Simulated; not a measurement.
# V2P2, PBE +U: a self-consistent calculation at fixed positions

Program: an electronic-structure code (development build), plane waves with its own PAW datasets. The cell is a known structure type with other elements put in, at an estimated volume. It was generated, and needn't be a real material.

## Input

Lengths are in Å, energies in eV and positions fractional. Keys for the starting density, mixing and convergence are left out.

```yaml
crystal:
  lattice:
    - [5.14130811, 2.57065405, 2.57065405]
    - [2.57065405, 5.14130811, 2.57065405]
    - [2.57065405, 2.57065405, 5.14130811]
  atoms:
    - { symbol: V, position: [0.0, 0.0, 0.0], spin: 2.0 }
    - { symbol: V, position: [0.5, 0.5, 0.5], spin: -2.0 }
    - { symbol: P, position: [0.25, 0.25, 0.25] }
    - { symbol: P, position: [0.75, 0.75, 0.75] }
kpoints:
  mp_grid: { grid: [6, 6, 6], shift: [0.0, 0.0, 0.0] }
magnetization:
  spin_polarized: true
scf:
  occupations: { method: fermi_dirac }
hamiltonian:
  pseudopotentials: { kind: paw }
  xc: pbe
  hubbard:
    projectors: all-electron-ortho-atomic
    sites: [{ species: V, l: d, u_eff: 6.85 }]
basis:
  ecutwfc: 420
```

## Result

- Free energy: -7328.9732 eV per cell, -1832.2433 eV per atom (its zero depends on the PAW datasets)
- Energy extrapolated to zero smearing: -7328.9488 eV per cell
- Valence electrons: 36
- k-points at the start of the run: 112 (the crystal's symmetry wasn't imposed)
- Spin: collinear
- Total spin moment of the cell: about 0.8 μB

Electrons near each atom are the smooth valence density's integral over a sphere (radii in Å: V 1.40, P 1.39). The spheres may overlap, only waves up to 11 Å⁻¹ are summed, and the values aren't ionic charges. The spin moments are the program's own, from other spheres that don't overlap.

| Atom | Electrons | Spin moment, μB |
|---|---|---|
| V 1 | 12.01 | 2.63 |
| V 2 | 11.95 | -2.35 |
| P 3 | 4.67 | 0.14 |
| P 4 | 4.67 | 0.14 |

Long-wave Fourier components of the smooth valence density, as the integral over the cell of the density times exp(-iG·r), in electrons:

| h k l | d, Å | Re | Im |
|---|---|---|---|
| 1 1 1 | 5.937 | 0.04 | 0.00 |
| 0 0 1 | 3.100 | 0.08 | 0.00 |
| 0 1 0 | 3.100 | 0.04 | 0.00 |
| 1 0 0 | 3.100 | 0.04 | 0.00 |
| 0 1 1 | 2.968 | 12.9 | 0.00 |
| 1 0 1 | 2.968 | 12.9 | 0.00 |
| 1 1 0 | 2.968 | 12.9 | 0.00 |
| 2 2 2 | 2.968 | 13.0 | 0.00 |
| 1 2 1 | 2.571 | 17.2 | 0.00 |
| 1 1 2 | 2.571 | 17.0 | 0.00 |
| 2 1 1 | 2.571 | 17.2 | 0.00 |
| 1 2 2 | 2.359 | 0.11 | 0.00 |
| 2 2 1 | 2.359 | 0.04 | 0.00 |
| 2 1 2 | 2.359 | 0.11 | 0.00 |

This state isn't known to be the ground state.
